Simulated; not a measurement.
# Yb2Sn2Ni8, r2SCAN: a self-consistent calculation at fixed positions

Program: an electronic-structure code (development build), plane waves with its own PAW datasets. The cell is a known structure type with other elements put in, at an estimated volume. It was generated, and needn't be a real material.

## Input

Lengths are in Å, energies in eV and positions fractional. Keys for the starting density, mixing and convergence are left out.

```yaml
crystal:
  lattice:
    - [3.51461505, 3.51461505, 7.0292301]
    - [-3.51461505, 3.51461505, 0.0]
    - [3.51461505, 3.51461505, 0.0]
  atoms:
    - { symbol: Yb, position: [0.0, 0.0, 0.0], spin: 1.0 }
    - { symbol: Yb, position: [0.5, 0.5, 0.0], spin: -1.0 }
    - { symbol: Sn, position: [0.25, 0.0, 0.25] }
    - { symbol: Sn, position: [0.75, 0.5, 0.25] }
    - { symbol: Ni, position: [0.123, 0.5, 0.623], spin: 2.0 }
    - { symbol: Ni, position: [0.623, 0.0, 0.623], spin: -2.0 }
    - { symbol: Ni, position: [0.377, 0.754, 0.623], spin: 2.0 }
    - { symbol: Ni, position: [0.877, 0.254, 0.623], spin: -2.0 }
    - { symbol: Ni, position: [0.123, 0.5, 0.131], spin: 2.0 }
    - { symbol: Ni, position: [0.623, 0.0, 0.131], spin: -2.0 }
    - { symbol: Ni, position: [0.377, 0.246, 0.623], spin: 2.0 }
    - { symbol: Ni, position: [0.877, 0.746, 0.623], spin: -2.0 }
kpoints:
  mp_grid: { grid: [3, 4, 5], shift: [0.5, 0.0, 0.0] }
magnetization:
  spin_polarized: true
scf:
  occupations: { method: fermi_dirac, width: 0.1447 }
hamiltonian:
  pseudopotentials: { kind: paw }
  xc: r2scan
basis:
  ecutwfc: 500
```

## Result

- Free energy: -86455.0959 eV per cell, -7204.5913 eV per atom (its zero depends on the PAW datasets)
- Energy extrapolated to zero smearing: -86454.5666 eV per cell
- Valence electrons: 220
- k-points at the start of the run: 24
- Spin: collinear

Electrons near each atom are the smooth valence density's integral over a sphere (radii in Å: Yb 1.40, Sn 1.40, Ni 1.38). The spheres may overlap, only waves up to 11 Å⁻¹ are summed, and the values aren't ionic charges. The spin moments are the program's own, from other spheres that don't overlap.

| Atom | Electrons | Spin moment, μB |
|---|---|---|
| Yb 1 | 22.09 | 0.06 |
| Yb 2 | 22.09 | -0.06 |
| Sn 3 | 12.18 | 0.00 |
| Sn 4 | 12.18 | 0.00 |
| Ni 5 | 17.84 | 0.00 |
| Ni 6 | 17.84 | 0.00 |
| Ni 7 | 17.84 | 0.00 |
| Ni 8 | 17.84 | 0.00 |
| Ni 9 | 17.84 | 0.00 |
| Ni 10 | 17.84 | 0.00 |
| Ni 11 | 17.84 | 0.00 |
| Ni 12 | 17.84 | 0.00 |

Long-wave Fourier components of the smooth valence density, as its integral over the cell times exp(-iG·r), in electrons:

| h k l | d, Å | Re | Im |
|---|---|---|---|
| 1 1 0 | 4.058 | -6.89 | 21.6 |
| 1 -1 0 | 4.058 | -6.89 | 21.6 |
| 0 0 1 | 4.058 | -6.88 | 21.6 |
| 2 0 1 | 4.058 | -6.88 | -21.6 |
| 1 1 1 | 3.515 | 20.3 | 0.00 |
| 2 0 0 | 3.515 | 20.3 | 0.00 |
| 1 -1 1 | 3.515 | 20.3 | 0.00 |
| 0 2 0 | 2.485 | 42.5 | 0.00 |
| 1 1 -1 | 2.485 | 42.5 | 0.00 |
| 1 -1 -1 | 2.485 | 42.5 | 0.00 |
| 3 1 1 | 2.485 | 42.5 | 0.00 |
| 3 -1 1 | 2.485 | 42.5 | 0.00 |
| 2 0 2 | 2.485 | 42.5 | 0.00 |
| 2 2 1 | 2.119 | 55.8 | 42.6 |

This state isn't known to be the ground state.
